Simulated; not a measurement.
# Sr2GaTaO6, r2SCAN: a self-consistent calculation at fixed positions

Program: an electronic-structure code (development build), plane waves with its own PAW datasets. The cell is strained, with displaced atoms. It was generated, and needn't be a real material.

## Input

Lengths are in Å, energies in eV and positions fractional. Keys for the starting density, mixing and convergence are left out.

```yaml
crystal:
  lattice:
    - [0.001681, 5.499645, -0.000485]
    - [5.4979, 0.001681, -0.002153]
    - [2.751315, 2.751007, -3.892802]
  atoms:
    - { symbol: Sr, position: [0.750568, 0.24457, 0.480644] }
    - { symbol: Sr, position: [0.260762, 0.746289, 0.504392] }
    - { symbol: Ga, position: [0.997662, 0.994652, 0.00116] }
    - { symbol: Ta, position: [0.499148, 0.488786, 0.012351] }
    - { symbol: O, position: [0.26157, 0.251705, 0.504834] }
    - { symbol: O, position: [0.745108, 0.756993, 0.501938] }
    - { symbol: O, position: [0.226904, 0.254049, 0.004117] }
    - { symbol: O, position: [0.266717, 0.73871, 0.009427] }
    - { symbol: O, position: [0.770352, 0.728924, 0.00366] }
    - { symbol: O, position: [0.749038, 0.256556, 0.97797] }
kpoints:
  mp_grid: { grid: [4, 4, 5], shift: [0.5, 0.5, 0.5] }
magnetization:
  spin_polarized: false
scf:
  occupations: { method: fermi_dirac, width: 0.0157 }
  lower_state_search: "off"
hamiltonian:
  pseudopotentials: { kind: paw }
  xc: r2scan
basis:
  ecutwfc: 500
```

## Result

- Free energy: -24270.7124 eV per cell, -2427.0712 eV per atom (its zero depends on the PAW datasets)
- Energy extrapolated to zero smearing: -24270.7124 eV per cell
- Valence electrons: 82
- k-points at the start of the run: 40
- Spin: not polarised

Electrons near each atom are the smooth valence density's integral over a sphere (radii in Å: Sr 1.40, Ga 1.40, Ta 1.40, O 0.95). The spheres may overlap, only waves up to 11 Å⁻¹ are summed, and the values aren't ionic charges.

| Atom | Electrons |
|---|---|
| Sr 1 | 8.07 |
| Sr 2 | 8.06 |
| Ga 3 | 13.17 |
| Ta 4 | 12.44 |
| O 5 | 5.86 |
| O 6 | 5.83 |
| O 7 | 5.82 |
| O 8 | 5.86 |
| O 9 | 5.85 |
| O 10 | 5.87 |

Long-wave Fourier components of the smooth valence density, as its integral over the cell times exp(-iG·r), in electrons:

| h k l | d, Å | Re | Im |
|---|---|---|---|
| 0 1 1 | 4.492 | -0.02 | 0.24 |
| 1 0 1 | 4.492 | 3.46 | 0.65 |
| 1 0 0 | 4.491 | 1.44 | 0.19 |
| 0 1 0 | 4.489 | 0.35 | -0.32 |
| 0 0 1 | 3.892 | 16.5 | -0.91 |
| 1 1 1 | 3.889 | 16.6 | -1.15 |
| 1 -1 0 | 3.887 | 16.4 | 0.33 |
| 1 1 2 | 2.752 | 13.8 | 1.58 |
| 1 -1 -1 | 2.751 | 13.9 | -0.46 |
| 1 1 0 | 2.750 | 14.1 | 0.39 |
| 2 0 1 | 2.750 | 14.4 | -0.37 |
| 1 -1 1 | 2.749 | 14.0 | -1.45 |
| 0 2 1 | 2.749 | 14.1 | -0.21 |
| 0 1 2 | 2.347 | 4.61 | 0.77 |

This state isn't known to be the ground state.
